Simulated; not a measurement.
# Ba2Cd2F2, BLYP: a self-consistent calculation at fixed positions

Program: an electronic-structure code (development build), plane waves with its own PAW datasets. The cell is a known structure type with other elements put in, then strained and with its atoms displaced. It was generated, and needn't be a real material.

## Input

Lengths are in Å, energies in eV and positions fractional. Keys for the starting density, mixing and convergence are left out.

```yaml
crystal:
  lattice:
    - [4.248432, -0.065405, -0.073767]
    - [-0.065405, 4.232196, 0.053574]
    - [-0.1262, 0.091654, 7.080098]
  atoms:
    - { symbol: Ba, position: [0.265433, 0.21238, 0.168713] }
    - { symbol: Ba, position: [0.735651, 0.79386, 0.817357] }
    - { symbol: Cd, position: [0.253968, 0.195074, 0.697866] }
    - { symbol: Cd, position: [0.766915, 0.721615, 0.375064] }
    - { symbol: F, position: [0.772918, 0.258705, 0.020684] }
    - { symbol: F, position: [0.316049, 0.744789, 0.977479] }
kpoints:
  mp_grid: { grid: [4, 4, 3], shift: [0.5, 0.0, 0.0] }
magnetization:
  spin_polarized: false
scf:
  occupations: { method: fermi_dirac }
  lower_state_search: "off"
hamiltonian:
  pseudopotentials: { kind: paw }
  xc: blyp
basis:
  ecutwfc: 420
```

## Result

- Free energy: -30100.6594 eV per cell, -5016.7766 eV per atom (its zero depends on the PAW datasets)
- Energy extrapolated to zero smearing: -30100.6067 eV per cell
- Valence electrons: 74
- k-points at the start of the run: 24
- Spin: not polarised

Electrons near each atom are the smooth valence density's integral over a sphere (radii in Å: Ba 1.40, Cd 1.40, F 0.96). The spheres may overlap, only waves up to 11 Å⁻¹ are summed, and the values aren't ionic charges.

| Atom | Electrons |
|---|---|
| Ba 1 | 7.55 |
| Ba 2 | 7.67 |
| Cd 3 | 18.93 |
| Cd 4 | 18.81 |
| F 5 | 6.79 |
| F 6 | 6.81 |

Long-wave Fourier components of the smooth valence density, as its integral over the cell times exp(-iG·r), in electrons:

| h k l | d, Å | Re | Im |
|---|---|---|---|
| 0 0 1 | 7.075 | 1.42 | 4.81 |
| 1 0 0 | 4.245 | -1.37 | 0.37 |
| 0 1 0 | 4.230 | 4.89 | 0.61 |
| 1 0 -1 | 3.697 | -21.1 | -3.78 |
| 0 1 1 | 3.671 | 15.1 | 0.58 |
| 0 1 -1 | 3.591 | -13.6 | -13.2 |
| 1 0 1 | 3.586 | 15.2 | -7.52 |
| 0 0 2 | 3.538 | -5.72 | 5.57 |
| 1 -1 0 | 3.042 | 21.9 | -5.74 |
| 1 1 0 | 2.952 | -22.1 | -8.10 |
| 1 -1 -1 | 2.839 | -19.7 | 4.02 |
| 1 0 -2 | 2.765 | 21.6 | 9.25 |
| 1 -1 1 | 2.753 | -19.9 | 9.34 |
| 0 1 2 | 2.747 | -31.7 | 4.21 |

This state isn't known to be the ground state.
